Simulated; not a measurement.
# Sm2Cd2, PBE: a self-consistent calculation at fixed positions

Program: an electronic-structure code (development build), plane waves with its own PAW datasets. The cell matches entry 1524567 of the Crystallography Open Database, at 0.978 times its volume per atom.

## Input

Lengths are in Å, energies in eV and positions fractional. Keys for the starting density, mixing and convergence are left out.

```yaml
crystal:
  lattice:
    - [3.74334427, 3.74334427, 0.0]
    - [3.74334427, -3.74334427, 0.0]
    - [0.0, 0.0, 3.74334427]
  atoms:
    - { symbol: Sm, position: [0.0, 0.5, 0.5], spin: 5.0 }
    - { symbol: Sm, position: [0.5, 0.0, 0.5], spin: -5.0 }
    - { symbol: Cd, position: [0.0, 0.0, 0.0] }
    - { symbol: Cd, position: [0.5, 0.5, 0.0] }
kpoints:
  mp_grid: { grid: [4, 4, 5], shift: [0.0, 0.0, 0.0] }
magnetization:
  spin_polarized: true
scf:
  occupations: { method: fermi_dirac }
hamiltonian:
  pseudopotentials: { kind: paw }
  xc: pbe
basis:
  ecutwfc: 420
```

## Result

- Free energy: -32999.3750 eV per cell, -8249.8438 eV per atom (its zero depends on the PAW datasets)
- Energy extrapolated to zero smearing: -32999.1432 eV per cell
- Valence electrons: 72
- k-points at the start of the run: 18
- Spin: collinear
- Total spin moment of the cell: about 0.0 μB

Electrons near each atom are the smooth valence density's integral over a sphere (radii in Å: Sm 1.40, Cd 1.40). The spheres may overlap, only waves up to 11 Å⁻¹ are summed, and the values aren't ionic charges. The spin moments are the program's own, from other spheres that don't overlap.

| Atom | Electrons | Spin moment, μB |
|---|---|---|
| Sm 1 | 13.78 | 5.74 |
| Sm 2 | 13.78 | -5.74 |
| Cd 3 | 18.85 | 0.00 |
| Cd 4 | 18.85 | 0.00 |

Long-wave Fourier components of the smooth valence density, as its integral over the cell times exp(-iG·r), in electrons:

| h k l | d, Å | Re | Im |
|---|---|---|---|
| 1 1 0 | 3.743 | 9.70 | 0.00 |
| 0 0 1 | 3.743 | 9.72 | 0.00 |
| 1 -1 0 | 3.743 | 9.70 | 0.00 |
| 0 2 0 | 2.647 | 39.8 | 0.00 |
| 1 1 1 | 2.647 | 39.8 | 0.00 |
| 1 1 -1 | 2.647 | 39.8 | 0.00 |
| 1 -1 1 | 2.647 | 39.8 | 0.00 |
| 1 -1 -1 | 2.647 | 39.8 | 0.00 |
| 2 0 0 | 2.647 | 39.8 | 0.00 |
| 0 2 1 | 2.161 | 8.10 | 0.00 |
| 0 2 -1 | 2.161 | 8.10 | 0.00 |
| 2 0 1 | 2.161 | 8.10 | 0.00 |
| 2 0 -1 | 2.161 | 8.10 | 0.00 |
| 2 2 0 | 1.872 | 26.0 | 0.00 |

This state isn't known to be the ground state. An open f shell has many self-consistent states, and a run often ends in a higher one.
